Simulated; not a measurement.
# O4CaGeLi2, a composed functional: a self-consistent calculation at fixed positions

Program: an electronic-structure code (development build), plane waves with its own PAW datasets. The cell is strained, with displaced atoms. It was generated, and needn't be a real material.

## Input

Lengths are in Å, energies in eV and positions fractional. Keys for the starting density, mixing and convergence are left out.

```yaml
crystal:
  lattice:
    - [-2.460616, 2.42861, 3.181639]
    - [2.41567, -2.499425, 3.201805]
    - [2.518721, 2.557531, -3.236842]
  atoms:
    - { symbol: O, position: [0.354709, 0.331245, 0.417329] }
    - { symbol: O, position: [0.643042, 0.059269, 0.983528] }
    - { symbol: O, position: [0.94301, 0.980674, 0.602443] }
    - { symbol: O, position: [0.032243, 0.636282, 0.973469] }
    - { symbol: Ca, position: [0.486773, 0.498152, 0.989229] }
    - { symbol: Ge, position: [0.005675, 0.020506, 0.007391] }
    - { symbol: Li, position: [0.764032, 0.274759, 0.524591] }
    - { symbol: Li, position: [0.259465, 0.742688, 0.531232] }
kpoints:
  mp_grid: { grid: [5, 5, 5], shift: [0.0, 0.0, 0.5] }
magnetization:
  spin_polarized: false
scf:
  occupations: { method: fermi_dirac }
  lower_state_search: "off"
hamiltonian:
  pseudopotentials: { kind: paw }
  xc: { exchange: r2scan, correlation: pbe }
basis:
  ecutwfc: 500
```

## Result

- Free energy: -8817.4412 eV per cell, -1102.1801 eV per atom (its zero depends on the PAW datasets)
- Energy extrapolated to zero smearing: -8817.4412 eV per cell
- Valence electrons: 54
- k-points at the start of the run: 63
- Spin: not polarised

Electrons near each atom are the smooth valence density's integral over a sphere (radii in Å: O 0.95, Ca 1.40, Ge 1.40, Li 1.40). The spheres may overlap, only waves up to 11 Å⁻¹ are summed, and the values aren't ionic charges.

| Atom | Electrons |
|---|---|
| O 1 | 5.96 |
| O 2 | 5.92 |
| O 3 | 5.86 |
| O 4 | 5.87 |
| Ca 5 | 8.67 |
| Ge 6 | 15.72 |
| Li 7 | 4.93 |
| Li 8 | 4.00 |

Long-wave Fourier components of the smooth valence density, as the integral over the cell of the density times exp(-iG·r), in electrons:

| h k l | d, Å | Re | Im |
|---|---|---|---|
| 0 1 -1 | 3.971 | 7.02 | 0.74 |
| 1 0 -1 | 3.929 | 7.86 | 0.09 |
| 1 0 0 | 3.887 | 7.54 | -0.19 |
| 0 1 0 | 3.877 | 7.48 | -3.32 |
| 0 0 1 | 3.547 | 14.2 | 2.60 |
| 1 -1 0 | 3.466 | 13.9 | 1.37 |
| 1 1 -1 | 3.191 | 6.58 | -1.02 |
| 1 -1 1 | 2.492 | 2.82 | -0.76 |
| 1 -1 -1 | 2.466 | 4.15 | 1.64 |
| 1 1 -2 | 2.403 | 16.7 | 14.5 |
| 0 2 -1 | 2.354 | 14.9 | -14.9 |
| 1 1 0 | 2.343 | 14.7 | 10.7 |
| 2 0 -1 | 2.341 | 16.1 | -12.6 |
| 0 1 -2 | 2.136 | 2.08 | 4.64 |

This state isn't known to be the ground state.
